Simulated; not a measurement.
# La2Ni2O6, PBE +U: a self-consistent calculation at fixed positions

Program: an electronic-structure code (development build), plane waves with its own PAW datasets. The cell is a known structure type with other elements put in, then strained and with its atoms displaced. It was generated, and needn't be a real material.

## Input

Lengths are in Å, energies in eV and positions fractional. Keys for the starting density, mixing and convergence are left out.

```yaml
crystal:
  lattice:
    - [2.708646, 1.639469, 4.687667]
    - [-2.831915, 1.636481, 4.764796]
    - [-0.064222, -3.066342, 4.651557]
  atoms:
    - { symbol: La, position: [0.238796, 0.235695, 0.275318] }
    - { symbol: La, position: [0.728824, 0.753907, 0.772414] }
    - { symbol: Ni, position: [0.99173, 0.988999, 0.980506], spin: 2.0 }
    - { symbol: Ni, position: [0.523094, 0.472143, 0.5163], spin: 2.0 }
    - { symbol: O, position: [0.319926, 0.209743, 0.751837] }
    - { symbol: O, position: [0.744227, 0.284835, 0.211667] }
    - { symbol: O, position: [0.176316, 0.708531, 0.309921] }
    - { symbol: O, position: [0.705977, 0.839198, 0.242411] }
    - { symbol: O, position: [0.275559, 0.683016, 0.805926] }
    - { symbol: O, position: [0.795363, 0.248078, 0.71105] }
kpoints:
  mp_grid: { grid: [4, 4, 4], shift: [0.0, 0.0, 0.0] }
magnetization:
  spin_polarized: true
scf:
  occupations: { method: fermi_dirac }
hamiltonian:
  pseudopotentials: { kind: paw }
  xc: pbe
  hubbard:
    projectors: all-electron-ortho-atomic
    sites: [{ species: Ni, l: d, u_eff: 3.38 }]
    double_counting: amf
basis:
  ecutwfc: 420
```

## Result

- Free energy: -27591.0175 eV per cell, -2759.1018 eV per atom (its zero depends on the PAW datasets)
- Energy extrapolated to zero smearing: -27590.9919 eV per cell
- Valence electrons: 94
- k-points at the start of the run: 36
- Spin: collinear
- Total spin moment of the cell: about 2.0 μB

Electrons near each atom are the smooth valence density's integral over a sphere (radii in Å: La 1.40, Ni 1.38, O 0.95). The spheres may overlap, only waves up to 11 Å⁻¹ are summed, and the values aren't ionic charges. The spin moments are the program's own, from other spheres that don't overlap.

| Atom | Electrons | Spin moment, μB |
|---|---|---|
| La 1 | 8.18 | 0.00 |
| La 2 | 8.13 | 0.00 |
| Ni 3 | 18.48 | 0.88 |
| Ni 4 | 18.19 | 1.06 |
| O 5 | 5.65 | -0.03 |
| O 6 | 5.62 | -0.04 |
| O 7 | 5.58 | -0.05 |
| O 8 | 5.69 | 0.00 |
| O 9 | 5.65 | -0.01 |
| O 10 | 5.76 | 0.00 |

Long-wave Fourier components of the smooth valence density, as its integral over the cell times exp(-iG·r), in electrons:

| h k l | d, Å | Re | Im |
|---|---|---|---|
| 1 1 1 | 4.698 | 2.37 | 5.11 |
| 0 1 0 | 4.572 | 0.46 | -2.80 |
| 1 0 0 | 4.513 | -1.19 | 3.69 |
| 0 0 1 | 4.420 | 0.01 | 3.48 |
| 1 1 0 | 3.969 | 26.9 | 5.50 |
| 0 1 1 | 3.968 | 27.1 | 4.25 |
| 1 0 1 | 3.880 | 26.0 | -2.46 |
| 1 2 1 | 2.889 | 25.1 | 10.2 |
| 2 1 1 | 2.825 | 25.9 | 1.54 |
| 1 1 2 | 2.779 | 23.6 | -0.71 |
| 1 -1 0 | 2.769 | 22.1 | -1.67 |
| 1 0 -1 | 2.730 | 22.2 | 2.06 |
| 0 1 -1 | 2.726 | 23.4 | 4.88 |
| 2 2 1 | 2.451 | 2.33 | 6.90 |

This state isn't known to be the ground state.
